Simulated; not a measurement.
# PdPtP6, r2SCAN: a self-consistent calculation at fixed positions

Program: an electronic-structure code (development build), plane waves with its own PAW datasets. The cell is a known structure type with other elements put in, at an estimated volume. It was generated, and needn't be a real material.

## Input

Lengths are in Å, energies in eV and positions fractional. Keys for the starting density, mixing and convergence are left out.

```yaml
crystal:
  lattice:
    - [5.68288691, 0.0, 0.0]
    - [-2.84144346, 4.92152848, 0.0]
    - [0.0, -3.28101499, 5.38283755]
  atoms:
    - { symbol: Pd, position: [0.0, 0.0, 0.0] }
    - { symbol: Pt, position: [0.5, 0.0, 0.5] }
    - { symbol: P, position: [0.2743, 0.1651, 0.7361] }
    - { symbol: P, position: [0.571, 0.8453, 0.7361] }
    - { symbol: P, position: [0.8908, 0.4618, 0.7361] }
    - { symbol: P, position: [0.7257, 0.8349, 0.2639] }
    - { symbol: P, position: [0.429, 0.1547, 0.2639] }
    - { symbol: P, position: [0.1092, 0.5382, 0.2639] }
kpoints:
  mp_grid: { grid: [4, 4, 4], shift: [0.0, 0.0, 0.0] }
magnetization:
  spin_polarized: false
scf:
  occupations: { method: fermi_dirac, width: 0.0344 }
  lower_state_search: "off"
hamiltonian:
  pseudopotentials: { kind: paw }
  xc: r2scan
basis:
  ecutwfc: 500
```

## Result

- Free energy: -24070.1671 eV per cell, -3008.7709 eV per atom (its zero depends on the PAW datasets)
- Energy extrapolated to zero smearing: -24070.1521 eV per cell
- Valence electrons: 66
- k-points at the start of the run: 14
- Spin: not polarised

Electrons near each atom are the smooth valence density's integral over a sphere (radii in Å: Pd 1.40, Pt 1.40, P 1.39). The spheres may overlap, only waves up to 11 Å⁻¹ are summed, and the values aren't ionic charges.

| Atom | Electrons |
|---|---|
| Pd 1 | 17.54 |
| Pt 2 | 18.40 |
| P 3 | 4.54 |
| P 4 | 4.54 |
| P 5 | 4.54 |
| P 6 | 4.54 |
| P 7 | 4.54 |
| P 8 | 4.54 |

Long-wave Fourier components of the smooth valence density, as its integral over the cell times exp(-iG·r), in electrons:

| h k l | d, Å | Re | Im |
|---|---|---|---|
| 0 0 1 | 5.383 | -1.44 | 0.00 |
| 0 1 -1 | 4.708 | -1.27 | 0.00 |
| 1 0 0 | 4.708 | -1.27 | 0.00 |
| 1 -1 0 | 4.708 | -1.27 | 0.00 |
| 0 1 0 | 4.202 | 28.3 | 0.00 |
| 1 0 -1 | 4.202 | 28.3 | 0.00 |
| 1 -1 1 | 4.202 | 28.3 | 0.00 |
| 0 1 -2 | 3.121 | 23.0 | 0.00 |
| 1 0 1 | 3.121 | 23.0 | 0.00 |
| 1 -1 -1 | 3.121 | 23.0 | 0.00 |
| 1 1 -1 | 2.841 | 17.1 | 0.00 |
| 1 -2 1 | 2.841 | 17.1 | 0.00 |
| 2 -1 0 | 2.841 | 17.1 | 0.00 |
| 0 1 1 | 2.700 | 1.50 | 0.00 |

This state isn't known to be the ground state.
